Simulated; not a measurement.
# Cl2, PBE: a self-consistent calculation at fixed positions

Program: an electronic-structure code (development build), plane waves with its own PAW datasets. The system is an isolated atom, molecule or cluster in a periodic box.

## Input

Lengths are in Å, energies in eV and positions fractional. Keys for the starting density, mixing and convergence are left out.

```yaml
crystal:
  lattice:
    - [7.803182, 0.0, 0.0]
    - [0.0, 10.091157, 0.0]
    - [0.0, 0.0, 8.049491]
  atoms:
    - { symbol: Cl, position: [0.761844, 0.17287, 0.333041] }
    - { symbol: Cl, position: [0.710173, 0.995733, 0.475632] }
kpoints:
  mp_grid: { grid: [1, 1, 1], shift: [0.0, 0.0, 0.0] }
magnetization:
  spin_polarized: false
scf:
  occupations: { method: fermi_dirac }
  lower_state_search: "off"
hamiltonian:
  pseudopotentials: { kind: paw }
  xc: pbe
basis:
  ecutwfc: 420
```

## Result

- Free energy: -2158.7022 eV per cell, -1079.3511 eV per atom (its zero depends on the PAW datasets)
- Energy extrapolated to zero smearing: -2158.7021 eV per cell
- Valence electrons: 14
- k-points at the start of the run: 1
- Spin: not polarised

Electrons near each atom are the smooth valence density's integral over a sphere (radii in Å: Cl 1.28). The spheres may overlap, only waves up to 11 Å⁻¹ are summed, and the values aren't ionic charges.

| Atom | Electrons |
|---|---|
| Cl 1 | 6.03 |
| Cl 2 | 6.03 |

Long-wave Fourier components of the smooth valence density, as its integral over the cell times exp(-iG·r), in electrons:

| h k l | d, Å | Re | Im |
|---|---|---|---|
| 0 1 0 | 10.091 | 9.65 | -5.65 |
| 0 0 1 | 8.050 | -9.39 | -6.44 |
| 1 0 0 | 7.803 | -1.08 | 12.3 |
| 0 1 1 | 6.293 | -11.6 | -0.83 |
| 0 1 -1 | 6.293 | -2.75 | 5.84 |
| 1 1 0 | 6.173 | 3.80 | 8.04 |
| 1 -1 0 | 6.173 | -6.26 | 8.81 |
| 1 0 1 | 5.603 | 6.86 | -8.33 |
| 1 0 -1 | 5.603 | -4.56 | -8.09 |
| 0 2 0 | 5.046 | 2.38 | -4.24 |
| 1 1 1 | 4.898 | 1.61 | -10.0 |
| 1 1 -1 | 4.898 | -3.69 | -2.15 |
| 1 -1 1 | 4.898 | 6.68 | -2.45 |
| 1 -1 -1 | 4.898 | 0.17 | -10.5 |

This state isn't known to be the ground state.
